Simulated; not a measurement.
# Co2O4, a composed functional: a self-consistent calculation at fixed positions

Program: an electronic-structure code (development build), plane waves with its own PAW datasets. The cell is a known structure type with other elements put in, at an estimated volume. It was generated, and needn't be a real material.

## Input

Lengths are in Å, energies in eV and positions fractional. Keys for the starting density, mixing and convergence are left out.

```yaml
crystal:
  lattice:
    - [4.353507, 0.0, 0.0]
    - [0.0, 4.353507, 0.0]
    - [0.0, 0.0, 3.052315]
  atoms:
    - { symbol: Co, position: [0.0, 0.0, 0.0], spin: 3.0 }
    - { symbol: Co, position: [0.5, 0.5, 0.5], spin: -3.0 }
    - { symbol: O, position: [0.3077, 0.3077, 0.0], spin: 0.0 }
    - { symbol: O, position: [0.1923, 0.8077, 0.5], spin: 0.0 }
    - { symbol: O, position: [0.6923, 0.6923, 0.0], spin: 0.0 }
    - { symbol: O, position: [0.8077, 0.1923, 0.5], spin: 0.0 }
kpoints:
  mp_grid: { grid: [4, 4, 6], shift: [0, 0, 0] }
magnetization:
  spin_polarized: true
scf:
  occupations: { method: fermi_dirac }
hamiltonian:
  pseudopotentials: { kind: paw }
  xc:
    exchange: hjs_pbesol
    correlation: pbesol
    exx: { coeff: 0.347, omega: 0.223 }
basis:
  ecutwfc: 420
```

## Result

- Free energy: -12454.7640 eV per cell, -2075.7940 eV per atom (its zero depends on the PAW datasets)
- Energy extrapolated to zero smearing: -12454.7639 eV per cell
- Valence electrons: 58
- k-points at the start of the run: 28
- Spin: collinear
- Total spin moment of the cell: about 2.0 μB

Electrons near each atom are the smooth valence density's integral over a sphere (radii in Å: Co 1.39, O 0.95). The spheres may overlap, only waves up to 11 Å⁻¹ are summed, and the values aren't ionic charges. The spin moments are the program's own, from other spheres that don't overlap.

| Atom | Electrons | Spin moment, μB |
|---|---|---|
| Co 1 | 17.60 | 0.11 |
| Co 2 | 17.60 | 0.11 |
| O 3 | 5.68 | 0.09 |
| O 4 | 5.68 | 0.09 |
| O 5 | 5.52 | 0.73 |
| O 6 | 5.52 | 0.73 |

Long-wave Fourier components of the smooth valence density, as the integral over the cell of the density times exp(-iG·r), in electrons:

| h k l | d, Å | Re | Im |
|---|---|---|---|
| 1 0 0 | 4.354 | 0.00 | -0.32 |
| 1 1 0 | 3.078 | 27.3 | 0.17 |
| 1 -1 0 | 3.078 | 27.3 | -0.17 |
| 0 1 1 | 2.499 | 17.0 | -0.30 |
| 0 1 -1 | 2.499 | 17.0 | -0.30 |
| 1 0 1 | 2.499 | 17.0 | 0.00 |
| 1 0 -1 | 2.499 | 17.0 | 0.00 |
| 0 2 0 | 2.177 | 10.5 | 0.02 |
| 2 0 0 | 2.177 | 10.4 | 0.00 |
| 1 1 1 | 2.167 | -11.5 | 0.14 |
| 1 1 -1 | 2.167 | -11.5 | 0.14 |
| 1 -1 1 | 2.167 | 11.5 | 0.14 |
| 1 -1 -1 | 2.167 | 11.5 | 0.14 |
| 1 2 0 | 1.947 | 7.09 | -0.10 |

This state isn't known to be the ground state. A hybrid can settle in a wrong state on a partly filled d or f shell, so these values are doubtful.
